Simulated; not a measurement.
# Ru3Zr3Tl3, a composed functional: a self-consistent calculation at fixed positions

Program: an electronic-structure code (development build), plane waves with its own PAW datasets. The cell is a known structure type with other elements put in, then strained and with its atoms displaced. It was generated, and needn't be a real material.

## Input

Lengths are in Å, energies in eV and positions fractional. Keys for the starting density, mixing and convergence are left out.

```yaml
crystal:
  lattice:
    - [3.690739, 6.621148, 0.052795]
    - [-3.38991, 6.447464, 0.14034]
    - [-0.048093, 0.061255, 4.08261]
  atoms:
    - { symbol: Ru, position: [0.259934, 0.707221, 0.995026] }
    - { symbol: Ru, position: [0.696161, 0.007805, 0.896506] }
    - { symbol: Ru, position: [0.957972, 0.273401, 0.971115] }
    - { symbol: Zr, position: [0.617262, 0.398182, 0.527839] }
    - { symbol: Zr, position: [0.470125, 0.955157, 0.515949] }
    - { symbol: Zr, position: [0.989331, 0.595527, 0.437122] }
    - { symbol: Tl, position: [0.011768, 0.027063, 0.499668] }
    - { symbol: Tl, position: [0.312287, 0.346114, 0.910106] }
    - { symbol: Tl, position: [0.709548, 0.641578, 0.997059] }
kpoints:
  mp_grid: { grid: [2, 2, 3], shift: [0, 0, 0] }
magnetization:
  spin_polarized: false
scf:
  occupations: { method: fermi_dirac }
hamiltonian:
  pseudopotentials: { kind: paw }
  xc: { exchange: pbe, correlation: pbe, exx: { coeff: 0.102 } }
basis:
  ecutwfc: 420
```

## Result

The hybrid ran on the mesh above. Its free energy and density were then corrected to a 3×3×5 mesh, by adding the change that a PBE run showed between the two meshes.

- Free energy: -64519.3242 eV per cell, -7168.8138 eV per atom (its zero depends on the PAW datasets)
- Valence electrons: 123
- k-points at the start of the run: 8
- Spin: not polarised

Electrons near each atom are the smooth valence density's integral over a sphere (radii in Å: Ru 1.40, Zr 1.40, Tl 1.40). The spheres may overlap, only waves up to 11 Å⁻¹ are summed, and the values aren't ionic charges.

| Atom | Electrons |
|---|---|
| Ru 1 | 14.96 |
| Ru 2 | 15.19 |
| Ru 3 | 15.37 |
| Zr 4 | 9.91 |
| Zr 5 | 10.01 |
| Zr 6 | 9.91 |
| Tl 7 | 11.60 |
| Tl 8 | 11.72 |
| Tl 9 | 12.00 |

Long-wave Fourier components of the smooth valence density, as its integral over the cell times exp(-iG·r), in electrons:

| h k l | d, Å | Re | Im |
|---|---|---|---|
| 1 1 0 | 6.526 | 2.08 | -0.31 |
| 1 0 0 | 6.348 | 4.91 | 8.13 |
| 0 1 0 | 6.097 | -0.63 | -0.96 |
| 0 0 1 | 4.080 | 18.4 | 14.1 |
| 2 1 0 | 3.788 | 15.5 | -20.1 |
| 1 2 0 | 3.629 | -3.46 | 3.17 |
| 1 -1 0 | 3.537 | -6.93 | 12.8 |
| 1 1 1 | 3.509 | -8.14 | 0.63 |
| 0 1 1 | 3.449 | -1.06 | 5.57 |
| 1 0 -1 | 3.445 | 2.75 | 4.68 |
| 1 0 1 | 3.420 | -3.42 | -7.75 |
| 1 1 -1 | 3.413 | 4.24 | 2.45 |
| 0 1 -1 | 3.336 | -15.3 | -5.45 |
| 2 2 0 | 3.263 | 5.29 | -8.89 |

This state isn't known to be the ground state.
